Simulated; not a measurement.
# Sb4Mg2Sn2, r2SCAN: a self-consistent calculation at fixed positions

Program: an electronic-structure code (development build), plane waves with its own PAW datasets. The cell is a known structure type with other elements put in, at an estimated volume. It was generated, and needn't be a real material.

## Input

Lengths are in Å, energies in eV and positions fractional. Keys for the starting density, mixing and convergence are left out.

```yaml
crystal:
  lattice:
    - [5.240411, 0.0, 0.0]
    - [-2.620206, 4.538334, 0.0]
    - [0.0, 0.0, 10.478539]
  atoms:
    - { symbol: Sb, position: [0.3333, 0.6667, 0.5797] }
    - { symbol: Sb, position: [0.6666, 0.3333, 0.0797] }
    - { symbol: Sb, position: [0.3333, 0.6667, 0.9203] }
    - { symbol: Sb, position: [0.6667, 0.3334, 0.4203] }
    - { symbol: Mg, position: [0.0, 0.0, 0.25] }
    - { symbol: Mg, position: [0.0, 0.0, 0.75] }
    - { symbol: Sn, position: [0.3333, 0.6667, 0.25] }
    - { symbol: Sn, position: [0.6666, 0.3333, 0.75] }
kpoints:
  mp_grid: { grid: [4, 4, 2], shift: [0.0, 0.0, 0.0] }
magnetization:
  spin_polarized: false
scf:
  occupations: { method: fermi_dirac }
  lower_state_search: "off"
hamiltonian:
  pseudopotentials: { kind: paw }
  xc: r2scan
basis:
  ecutwfc: 500
```

## Result

- Free energy: -41924.0143 eV per cell, -5240.5018 eV per atom (its zero depends on the PAW datasets)
- Energy extrapolated to zero smearing: -41923.9397 eV per cell
- Valence electrons: 108
- k-points at the start of the run: 20
- Spin: not polarised

Electrons near each atom are the smooth valence density's integral over a sphere (radii in Å: Sb 1.40, Mg 1.40, Sn 1.40). The spheres may overlap, only waves up to 11 Å⁻¹ are summed, and the values aren't ionic charges.

| Atom | Electrons |
|---|---|
| Sb 1 | 12.87 |
| Sb 2 | 12.87 |
| Sb 3 | 12.87 |
| Sb 4 | 12.87 |
| Mg 5 | 8.70 |
| Mg 6 | 8.70 |
| Sn 7 | 12.11 |
| Sn 8 | 12.11 |

Long-wave Fourier components of the smooth valence density, as its integral over the cell times exp(-iG·r), in electrons:

| h k l | d, Å | Re | Im |
|---|---|---|---|
| 0 0 2 | 5.239 | -13.4 | 0.00 |
| 0 1 0 | 4.538 | -17.4 | 0.00 |
| 1 -1 0 | 4.538 | -17.4 | -0.01 |
| 1 0 0 | 4.538 | -17.4 | -0.01 |
| 0 1 1 | 4.165 | -0.68 | 0.00 |
| 0 1 -1 | 4.165 | 0.69 | -0.01 |
| 1 -1 1 | 4.165 | -0.69 | 0.00 |
| 1 -1 -1 | 4.165 | 0.69 | 0.00 |
| 1 0 1 | 4.165 | 0.69 | -0.01 |
| 1 0 -1 | 4.165 | -0.70 | 0.00 |
| 0 1 2 | 3.430 | -16.4 | 0.00 |
| 0 1 -2 | 3.430 | -16.4 | 0.01 |
| 1 -1 2 | 3.430 | -16.4 | 0.00 |
| 1 -1 -2 | 3.430 | -16.4 | 0.00 |

This state isn't known to be the ground state.
